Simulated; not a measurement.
# Nb2Cd2, PBE0: a self-consistent calculation at fixed positions

Program: an electronic-structure code (development build), plane waves with its own PAW datasets. The cell is a known structure type with other elements put in, then strained and with its atoms displaced. It was generated, and needn't be a real material.

## Input

Lengths are in Å, energies in eV and positions fractional. Keys for the starting density, mixing and convergence are left out.

```yaml
crystal:
  lattice:
    - [2.943055, -0.001309, -0.005164]
    - [-0.001309, 2.944146, 0.002722]
    - [-0.015922, 0.008394, 9.057996]
  atoms:
    - { symbol: Nb, position: [0.984972, 0.472638, 0.606542] }
    - { symbol: Nb, position: [0.524785, 0.977184, 0.382008] }
    - { symbol: Cd, position: [0.982596, 0.497953, 0.140196] }
    - { symbol: Cd, position: [0.499087, 0.002585, 0.873811] }
kpoints:
  mp_grid: { grid: [4, 4, 1], shift: [0, 0, 0] }
magnetization:
  spin_polarized: false
scf:
  occupations: { method: methfessel_paxton, width: 0.0406 }
hamiltonian:
  pseudopotentials: { kind: paw }
  xc: pbe0
basis:
  ecutwfc: 420
```

## Result

The hybrid ran on the mesh above. Its free energy and density were then corrected to a 6×6×2 mesh, by adding the change that a PBE run showed between the two meshes.

- Free energy: -25621.9517 eV per cell, -6405.4879 eV per atom (its zero depends on the PAW datasets)
- Valence electrons: 66
- k-points at the start of the run: 10
- Spin: not polarised

Electrons near each atom are the smooth valence density's integral over a sphere (radii in Å: Nb 1.40, Cd 1.40). The spheres may overlap, only waves up to 11 Å⁻¹ are summed, and the values aren't ionic charges.

| Atom | Electrons |
|---|---|
| Nb 1 | 11.29 |
| Nb 2 | 11.34 |
| Cd 3 | 18.89 |
| Cd 4 | 18.80 |

Long-wave Fourier components of the smooth valence density, as its integral over the cell times exp(-iG·r), in electrons:

| h k l | d, Å | Re | Im |
|---|---|---|---|
| 0 0 1 | 9.058 | 7.18 | -1.78 |
| 0 0 2 | 4.529 | -0.26 | 0.54 |
| 0 0 3 | 3.019 | -14.8 | 3.63 |
| 0 1 0 | 2.944 | 0.04 | -0.57 |
| 1 0 0 | 2.943 | -0.04 | 3.06 |
| 1 0 -1 | 2.802 | -2.62 | 10.8 |
| 0 1 1 | 2.801 | 2.37 | 11.1 |
| 0 1 -1 | 2.798 | -0.18 | -11.2 |
| 1 0 1 | 2.796 | 0.22 | -11.4 |
| 1 0 -2 | 2.472 | -2.25 | 32.9 |
| 0 1 2 | 2.470 | -0.28 | 32.9 |
| 0 1 -2 | 2.466 | 2.85 | -33.0 |
| 1 0 2 | 2.464 | -0.29 | -32.8 |
| 0 0 4 | 2.264 | -29.1 | 2.36 |

This state isn't known to be the ground state.
